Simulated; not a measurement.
# Cu4Ga4S8, r2SCAN: a self-consistent calculation at fixed positions

Program: an electronic-structure code (development build), plane waves with its own PAW datasets. The cell is a slab in vacuum. It was generated, and needn't be a real material.

## Input

Lengths are in Å, energies in eV and positions fractional. Keys for the starting density, mixing and convergence are left out.

```yaml
crystal:
  lattice:
    - [5.36808, 0.0, 0.0]
    - [2.714451, 5.908972, 0.0]
    - [0.0, 0.0, 25.91662232]
  atoms:
    - { symbol: Cu, position: [0.85276, 0.261412, 0.42296714] }
    - { symbol: Cu, position: [0.624454, 0.667121, 0.60154478] }
    - { symbol: Cu, position: [0.189135, 0.624615, 0.3786519] }
    - { symbol: Cu, position: [0.926291, 0.087767, 0.56367129] }
    - { symbol: Ga, position: [0.502846, 0.032301, 0.32797484] }
    - { symbol: Ga, position: [0.25889, 0.483602, 0.51882443] }
    - { symbol: Ga, position: [0.563308, 0.858164, 0.46455396] }
    - { symbol: Ga, position: [0.337351, 0.28125, 0.64884987] }
    - { symbol: S, position: [0.144975, 0.172638, 0.4886238] }
    - { symbol: S, position: [0.923619, 0.606485, 0.67202516] }
    - { symbol: S, position: [0.063616, 0.328028, 0.35388975] }
    - { symbol: S, position: [0.840818, 0.774014, 0.52936003] }
    - { symbol: S, position: [0.776725, 0.939107, 0.39505687] }
    - { symbol: S, position: [0.541709, 0.38458, 0.58295179] }
    - { symbol: S, position: [0.465901, 0.544347, 0.44729121] }
    - { symbol: S, position: [0.249497, 0.96895, 0.62185414] }
kpoints:
  mp_grid: { grid: [4, 3, 1], shift: [0.0, 0.0, 0.0] }
magnetization:
  spin_polarized: false
scf:
  occupations: { method: fermi_dirac, width: 0.1413 }
  lower_state_search: "off"
hamiltonian:
  pseudopotentials: { kind: paw }
  xc: r2scan
efield:
  axis: 3
  dipole_correction: true
basis:
  ecutwfc: 500
```

## Result

- Free energy: -48936.8978 eV per cell, -3058.5561 eV per atom (its zero depends on the PAW datasets)
- Energy extrapolated to zero smearing: -48936.6475 eV per cell
- Valence electrons: 176
- k-points at the start of the run: 7
- Spin: not polarised

Electrons near each atom are the smooth valence density's integral over a sphere (radii in Å: Cu 1.40, Ga 1.40, S 1.32). The spheres may overlap, only waves up to 11 Å⁻¹ are summed, and the values aren't ionic charges.

| Atom | Electrons |
|---|---|
| Cu 1 | 18.86 |
| Cu 2 | 18.87 |
| Cu 3 | 18.48 |
| Cu 4 | 18.75 |
| Ga 5 | 11.91 |
| Ga 6 | 12.35 |
| Ga 7 | 12.32 |
| Ga 8 | 11.92 |
| S 9 | 5.41 |
| S 10 | 5.13 |
| S 11 | 5.30 |
| S 12 | 5.53 |
| S 13 | 5.50 |
| S 14 | 5.69 |
| S 15 | 5.54 |
| S 16 | 5.38 |

Long-wave Fourier components of the smooth valence density, as its integral over the cell times exp(-iG·r), in electrons:

| h k l | d, Å | Re | Im |
|---|---|---|---|
| 0 0 1 | 25.917 | -140 | -2.85 |
| 0 0 2 | 12.958 | 58.1 | 1.59 |
| 0 0 3 | 8.639 | 15.4 | 3.28 |
| 0 0 4 | 6.479 | -44.0 | -7.16 |
| 0 1 0 | 5.909 | -4.84 | -4.78 |
| 0 1 1 | 5.761 | 3.44 | -2.95 |
| 0 1 -1 | 5.761 | 5.40 | 9.34 |
| 0 1 2 | 5.376 | -0.18 | 1.71 |
| 0 1 -2 | 5.376 | -3.81 | -2.48 |
| 0 0 5 | 5.183 | 32.7 | 6.35 |
| 1 1 0 | 4.897 | -1.86 | 0.51 |
| 1 0 0 | 4.878 | -2.03 | 2.16 |
| 0 1 3 | 4.877 | -6.96 | 8.94 |
| 0 1 -3 | 4.877 | -0.16 | -9.10 |

This state isn't known to be the ground state.
